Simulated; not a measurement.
# Ge12O23, r2SCAN: a self-consistent calculation at fixed positions

Program: an electronic-structure code (development build), plane waves with its own PAW datasets. The cell is a crystal's, with a point defect. It was generated, and needn't be a real material.

## Input

Lengths are in Å, energies in eV and positions fractional. Keys for the starting density, mixing and convergence are left out.

```yaml
crystal:
  lattice:
    - [4.43592202, 4.43592202, 0.0]
    - [-4.43592202, 4.43592202, 0.0]
    - [0.0, 0.0, 8.7831256]
  atoms:
    - { symbol: Ge, position: [0.0, 0.0, 0.0], spin: 0.3333 }
    - { symbol: Ge, position: [0.0, 0.0, 0.333333333] }
    - { symbol: Ge, position: [0.0, 0.0, 0.666666667], spin: 0.3333 }
    - { symbol: Ge, position: [0.5, 0.5, 0.0] }
    - { symbol: Ge, position: [0.5, 0.5, 0.333333333] }
    - { symbol: Ge, position: [0.5, 0.5, 0.666666667] }
    - { symbol: Ge, position: [0.5, 0.0, 0.166666667] }
    - { symbol: Ge, position: [0.5, 0.0, 0.5] }
    - { symbol: Ge, position: [0.5, 0.0, 0.833333333] }
    - { symbol: Ge, position: [0.0, 0.5, 0.166666667] }
    - { symbol: Ge, position: [0.0, 0.5, 0.5] }
    - { symbol: Ge, position: [0.0, 0.5, 0.833333333], spin: 0.3333 }
    - { symbol: O, position: [0.304, 0.0, 0.0] }
    - { symbol: O, position: [0.304, 0.0, 0.333333333] }
    - { symbol: O, position: [0.304, 0.0, 0.666666667] }
    - { symbol: O, position: [0.804, 0.5, 0.0] }
    - { symbol: O, position: [0.804, 0.5, 0.333333333] }
    - { symbol: O, position: [0.804, 0.5, 0.666666667] }
    - { symbol: O, position: [0.696, 0.0, 0.0] }
    - { symbol: O, position: [0.696, 0.0, 0.333333333] }
    - { symbol: O, position: [0.696, 0.0, 0.666666667] }
    - { symbol: O, position: [0.196, 0.5, 0.0] }
    - { symbol: O, position: [0.196, 0.5, 0.333333333] }
    - { symbol: O, position: [0.196, 0.5, 0.666666667] }
    - { symbol: O, position: [0.5, 0.696, 0.166666667] }
    - { symbol: O, position: [0.5, 0.696, 0.5] }
    - { symbol: O, position: [0.5, 0.696, 0.833333333] }
    - { symbol: O, position: [0.0, 0.196, 0.166666667] }
    - { symbol: O, position: [0.0, 0.196, 0.5] }
    - { symbol: O, position: [0.0, 0.196, 0.833333333] }
    - { symbol: O, position: [0.5, 0.304, 0.166666667] }
    - { symbol: O, position: [0.5, 0.304, 0.5] }
    - { symbol: O, position: [0.5, 0.304, 0.833333333] }
    - { symbol: O, position: [0.0, 0.804, 0.166666667] }
    - { symbol: O, position: [0.0, 0.804, 0.5] }
kpoints:
  mp_grid: { grid: [3, 3, 2], shift: [0.5, 0.5, 0.5] }
magnetization:
  spin_polarized: true
scf:
  occupations: { method: fermi_dirac, width: 0.0165 }
hamiltonian:
  pseudopotentials: { kind: paw }
  xc: r2scan
basis:
  ecutwfc: 500
total_charge: 1
```

## Result

- Free energy: -64722.7870 eV per cell, -1849.2225 eV per atom (its zero depends on the PAW datasets)
- Energy extrapolated to zero smearing: -64722.7870 eV per cell
- Valence electrons: 305
- k-points at the start of the run: 4
- Spin: collinear

Electrons near each atom are the smooth valence density's integral over a sphere (radii in Å: Ge 1.40, O 0.95). The spheres may overlap, only waves up to 11 Å⁻¹ are summed, and the values aren't ionic charges. The spin moments are the program's own, from other spheres that don't overlap.

| Atom | Electrons | Spin moment, μB |
|---|---|---|
| Ge 1 | 13.83 | 0.03 |
| Ge 2 | 14.15 | 0.00 |
| Ge 3 | 13.83 | 0.03 |
| Ge 4 | 14.16 | 0.00 |
| Ge 5 | 14.15 | 0.00 |
| Ge 6 | 14.16 | 0.00 |
| Ge 7 | 14.15 | 0.00 |
| Ge 8 | 14.15 | 0.00 |
| Ge 9 | 14.17 | 0.00 |
| Ge 10 | 14.16 | 0.00 |
| Ge 11 | 14.16 | 0.00 |
| Ge 12 | 13.82 | 0.02 |
| O 13 | 5.81 | 0.03 |
| O 14 | 5.82 | 0.00 |
| O 15 | 5.81 | 0.03 |
| O 16 | 5.80 | 0.04 |
| O 17 | 5.82 | 0.00 |
| O 18 | 5.80 | 0.04 |
| O 19 | 5.81 | 0.03 |
| O 20 | 5.82 | 0.00 |
| O 21 | 5.81 | 0.03 |
| O 22 | 5.80 | 0.04 |
| O 23 | 5.82 | 0.00 |
| O 24 | 5.80 | 0.04 |
| O 25 | 5.82 | 0.00 |
| O 26 | 5.82 | 0.00 |
| O 27 | 5.83 | 0.00 |
| O 28 | 5.82 | 0.00 |
| O 29 | 5.82 | 0.00 |
| O 30 | 5.79 | 0.08 |
| O 31 | 5.82 | 0.01 |
| O 32 | 5.82 | 0.01 |
| O 33 | 5.82 | 0.00 |
| O 34 | 5.81 | 0.02 |
| O 35 | 5.81 | 0.02 |

Long-wave Fourier components of the smooth valence density, as its integral over the cell times exp(-iG·r), in electrons:

| h k l | d, Å | Re | Im |
|---|---|---|---|
| 0 0 1 | 8.783 | -2.97 | -5.15 |
| 0 1 0 | 6.273 | -1.88 | -5.36 |
| 1 0 0 | 6.273 | -5.73 | 0.00 |
| 0 1 1 | 5.105 | 3.58 | -4.18 |
| 0 1 -1 | 5.105 | -5.41 | -1.02 |
| 1 0 1 | 5.105 | -2.77 | -4.79 |
| 1 0 -1 | 5.105 | -2.77 | 4.79 |
| 1 1 0 | 4.436 | -1.73 | -5.04 |
| 1 -1 0 | 4.436 | -1.73 | 5.04 |
| 0 0 2 | 4.392 | 2.63 | -4.56 |
| 1 1 1 | 3.960 | 3.33 | -3.86 |
| 1 1 -1 | 3.960 | -5.01 | -0.95 |
| 1 -1 1 | 3.960 | -5.01 | 0.95 |
| 1 -1 -1 | 3.960 | 3.33 | 3.86 |

This state isn't known to be the ground state.
